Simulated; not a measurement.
# O10Co3Pd, a composed functional: a self-consistent calculation at fixed positions

Program: an electronic-structure code (development build), plane waves with its own PAW datasets. The system is an isolated atom, molecule or cluster in a periodic box.

## Input

Lengths are in Å, energies in eV and positions fractional. Keys for the starting density, mixing and convergence are left out.

```yaml
crystal:
  lattice:
    - [13.735042, 0.0, 0.0]
    - [0.0, 13.735042, 0.0]
    - [0.0, 0.0, 13.735042]
  atoms:
    - { symbol: O, position: [0.5, 0.379905617, 0.642537211] }
    - { symbol: Co, position: [0.395995117, 0.439952808, 0.571268605], spin: 3 }
    - { symbol: O, position: [0.395995117, 0.319858425, 0.5] }
    - { symbol: O, position: [0.395995117, 0.560047192, 0.642537211] }
    - { symbol: O, position: [0.291990235, 0.5, 0.5] }
    - { symbol: Co, position: [0.604004883, 0.439952808, 0.571268605], spin: 3 }
    - { symbol: O, position: [0.604004883, 0.319858425, 0.5] }
    - { symbol: O, position: [0.604004883, 0.560047192, 0.642537211] }
    - { symbol: Pd, position: [0.5, 0.5, 0.35338843], spin: 1 }
    - { symbol: Co, position: [0.5, 0.620094383, 0.571268605], spin: 3 }
    - { symbol: O, position: [0.5, 0.5, 0.5] }
    - { symbol: O, position: [0.395995117, 0.680141575, 0.5] }
    - { symbol: O, position: [0.708009765, 0.5, 0.5] }
    - { symbol: O, position: [0.604004883, 0.680141575, 0.5] }
kpoints:
  mp_grid: { grid: [1, 1, 1], shift: [0.0, 0.0, 0.0] }
magnetization:
  spin_polarized: true
scf:
  occupations: { method: fermi_dirac, width: 0.0172 }
hamiltonian:
  pseudopotentials: { kind: paw }
  xc: { exchange: b88, correlation: lyp }
total_charge: 1
basis:
  ecutwfc: 420
```

## Result

- Free energy: -28048.1246 eV per cell, -2003.4375 eV per atom (its zero depends on the PAW datasets)
- Energy extrapolated to zero smearing: -28048.1097 eV per cell
- Valence electrons: 128
- k-points at the start of the run: 1
- Spin: collinear
- Total spin moment of the cell: about 14.6 μB

Electrons near each atom are the smooth valence density's integral over a sphere (radii in Å: O 0.95, Co 1.39, Pd 1.40). The spheres may overlap, only waves up to 11 Å⁻¹ are summed, and the values aren't ionic charges. The spin moments are the program's own, from other spheres that don't overlap.

| Atom | Electrons | Spin moment, μB |
|---|---|---|
| O 1 | 5.41 | 0.54 |
| Co 2 | 17.24 | 1.79 |
| O 3 | 5.21 | 1.10 |
| O 4 | 5.41 | 0.53 |
| O 5 | 5.21 | 1.12 |
| Co 6 | 17.24 | 1.79 |
| O 7 | 5.21 | 1.10 |
| O 8 | 5.41 | 0.53 |
| Pd 9 | 16.80 | -0.51 |
| Co 10 | 17.24 | 1.54 |
| O 11 | 5.68 | 0.17 |
| O 12 | 5.20 | 1.10 |
| O 13 | 5.21 | 1.12 |
| O 14 | 5.20 | 1.10 |

Long-wave Fourier components of the smooth valence density, as its integral over the cell times exp(-iG·r), in electrons:

| h k l | d, Å | Re | Im |
|---|---|---|---|
| 0 0 1 | 13.735 | -108 | 21.6 |
| 0 1 0 | 13.735 | -103 | -0.51 |
| 1 0 0 | 13.735 | -103 | 0.00 |
| 0 1 1 | 9.712 | 84.8 | -16.1 |
| 0 1 -1 | 9.712 | 84.6 | 17.1 |
| 1 0 1 | 9.712 | 84.7 | -16.6 |
| 1 0 -1 | 9.712 | 84.7 | 16.6 |
| 1 1 0 | 9.712 | 82.0 | -0.94 |
| 1 -1 0 | 9.712 | 82.0 | 0.94 |
| 1 1 1 | 7.930 | -65.7 | 13.1 |
| 1 1 -1 | 7.930 | -66.1 | -11.1 |
| 1 -1 1 | 7.930 | -66.1 | 11.1 |
| 1 -1 -1 | 7.930 | -65.7 | -13.1 |
| 0 0 2 | 6.867 | 61.0 | -37.3 |

This state isn't known to be the ground state.
